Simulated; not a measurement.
# Pr4MnS7, PBE: a self-consistent calculation at fixed positions

Program: an electronic-structure code (development build), plane waves with its own PAW datasets. The cell is a known structure type with other elements put in, then strained and with its atoms displaced. It was generated, and needn't be a real material.

## Input

Lengths are in Å, energies in eV and positions fractional. Keys for the starting density, mixing and convergence are left out.

```yaml
crystal:
  lattice:
    - [-0.043093, 3.874991, 0.006355]
    - [6.434008, -2.007594, -0.003429]
    - [2.992388, -0.05102, -11.390363]
  atoms:
    - { symbol: Pr, position: [0.108378, 0.225863, 0.062588] }
    - { symbol: Pr, position: [0.904426, 0.775742, 0.941935] }
    - { symbol: Pr, position: [0.32365, 0.646429, 0.343887] }
    - { symbol: Pr, position: [0.671985, 0.398445, 0.654547] }
    - { symbol: Mn, position: [0.033863, 0.013374, 0.491344] }
    - { symbol: S, position: [0.994161, 0.933458, 0.289183] }
    - { symbol: S, position: [0.077045, 0.059366, 0.714632] }
    - { symbol: S, position: [0.295083, 0.522103, 0.847443] }
    - { symbol: S, position: [0.771539, 0.496997, 0.132004] }
    - { symbol: S, position: [0.308752, 0.691504, 0.561175] }
    - { symbol: S, position: [0.641647, 0.300317, 0.463448] }
    - { symbol: S, position: [0.524574, 0.994791, 0.988643] }
kpoints:
  mp_grid: { grid: [5, 3, 2], shift: [0.5, 0.5, 0.0] }
magnetization:
  spin_polarized: false
scf:
  occupations: { method: fermi_dirac }
  lower_state_search: "off"
hamiltonian:
  pseudopotentials: { kind: paw }
  xc: pbe
basis:
  ecutwfc: 420
```

## Result

- Free energy: -37966.1836 eV per cell, -3163.8486 eV per atom (its zero depends on the PAW datasets)
- Energy extrapolated to zero smearing: -37965.2820 eV per cell
- Valence electrons: 109
- k-points at the start of the run: 16
- Spin: not polarised

Electrons near each atom are the smooth valence density's integral over a sphere (radii in Å: Pr 1.40, Mn 1.40, S 1.32). The spheres may overlap, only waves up to 11 Å⁻¹ are summed, and the values aren't ionic charges.

| Atom | Electrons |
|---|---|
| Pr 1 | 10.49 |
| Pr 2 | 10.64 |
| Pr 3 | 10.47 |
| Pr 4 | 10.52 |
| Mn 5 | 13.98 |
| S 6 | 5.45 |
| S 7 | 5.30 |
| S 8 | 5.32 |
| S 9 | 5.43 |
| S 10 | 5.41 |
| S 11 | 5.41 |
| S 12 | 5.61 |

Long-wave Fourier components of the smooth valence density, as its integral over the cell times exp(-iG·r), in electrons:

| h k l | d, Å | Re | Im |
|---|---|---|---|
| 0 0 1 | 11.390 | -6.25 | 0.61 |
| 0 1 0 | 6.201 | 3.20 | 1.80 |
| 0 1 1 | 6.141 | 1.89 | -1.71 |
| 0 0 2 | 5.695 | 22.2 | 0.41 |
| 0 1 -1 | 4.944 | -7.13 | 3.21 |
| 0 1 2 | 4.854 | -5.43 | 2.17 |
| 0 0 3 | 3.797 | 6.89 | -1.63 |
| 0 1 -2 | 3.747 | 31.2 | -6.04 |
| 1 -1 0 | 3.720 | 16.3 | -4.23 |
| 0 1 3 | 3.681 | -23.0 | 3.06 |
| 1 0 0 | 3.677 | 15.3 | -4.40 |
| 1 -1 -1 | 3.622 | -7.03 | 1.78 |
| 1 0 1 | 3.575 | -3.68 | 1.20 |
| 1 -1 1 | 3.456 | 5.57 | 3.91 |

This state isn't known to be the ground state.
